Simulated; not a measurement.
# Tm2BiO2, PBE with spin-orbit coupling: a self-consistent calculation at fixed positions

Program: an electronic-structure code (development build), plane waves with its own PAW datasets. The cell is a known structure type with other elements put in, at an estimated volume. It was generated, and needn't be a real material.

## Input

Lengths are in Å, energies in eV and positions fractional. Keys for the starting density, mixing and convergence are left out.

```yaml
crystal:
  lattice:
    - [0.0, 3.91577497, 0.0]
    - [3.91577497, 0.0, 0.0]
    - [1.95788748, 1.95788748, -6.66671806]
  atoms:
    - { symbol: Tm, position: [0.344, 0.344, 0.312], spin: 2, spin_axis: [0.12776, -0.6883, -0.71409] }
    - { symbol: Tm, position: [0.656, 0.656, 0.688], spin: 2, spin_axis: [0.12776, -0.6883, -0.71409] }
    - { symbol: Bi, position: [0.0, 0.0, 0.0] }
    - { symbol: O, position: [0.25, 0.75, 0.5] }
    - { symbol: O, position: [0.75, 0.25, 0.5] }
kpoints:
  mp_grid: { grid: [5, 5, 3], shift: [0.5, 0.5, 0.5] }
magnetization:
  noncollinear: true
  spin_orbit: true
scf:
  occupations: { method: fermi_dirac }
hamiltonian:
  pseudopotentials: { kind: paw_fr }
  xc: pbe
basis:
  ecutwfc: 420
```

## Result

- Free energy: -39433.4582 eV per cell, -7886.6916 eV per atom (its zero depends on the PAW datasets)
- Energy extrapolated to zero smearing: -39433.2665 eV per cell
- Valence electrons: 73
- k-points at the start of the run: 38
- Spin: spinor wavefunctions
- Total spin moment of the cell: about (0.0, -2.0, -1.8) μB

Electrons near each atom are the smooth valence density's integral over a sphere (radii in Å: Tm 1.40, Bi 1.40, O 0.95). The spheres may overlap, only waves up to 11 Å⁻¹ are summed, and the values aren't ionic charges. The spin moments are the program's own, under a smooth weight round each atom that overlaps its neighbours', so an atom can show some of a neighbour's spin and they needn't add up to the total.

| Atom | Electrons | Spin moment (x, y, z), μB |
|---|---|---|
| Tm 1 | 20.80 | 0.01, -0.93, -0.83 |
| Tm 2 | 20.80 | 0.01, -0.93, -0.83 |
| Bi 3 | 12.93 | 0.00, -0.01, -0.01 |
| O 4 | 5.64 | 0.00, -0.06, -0.06 |
| O 5 | 5.64 | 0.00, -0.06, -0.06 |

Long-wave Fourier components of the smooth valence density, as its integral over the cell times exp(-iG·r), in electrons:

| h k l | d, Å | Re | Im |
|---|---|---|---|
| 0 0 1 | 6.667 | -14.4 | 0.00 |
| 0 1 0 | 3.757 | -9.72 | 0.00 |
| 1 0 0 | 3.757 | -9.72 | 0.00 |
| 0 1 1 | 3.757 | -9.72 | 0.00 |
| 1 0 1 | 3.757 | -9.74 | 0.00 |
| 0 0 2 | 3.333 | -5.14 | 0.00 |
| 0 1 -1 | 2.938 | 38.1 | 0.00 |
| 1 0 -1 | 2.938 | 38.1 | 0.00 |
| 0 1 2 | 2.938 | 38.1 | 0.00 |
| 1 0 2 | 2.938 | 38.1 | 0.00 |
| 1 1 1 | 2.769 | 28.5 | 0.00 |
| 1 -1 0 | 2.769 | 28.5 | 0.00 |
| 1 1 0 | 2.557 | 3.77 | 0.00 |
| 1 -1 1 | 2.557 | 3.79 | 0.00 |

This state isn't known to be the ground state. An open f shell has many self-consistent states, and a run often ends in a higher one.
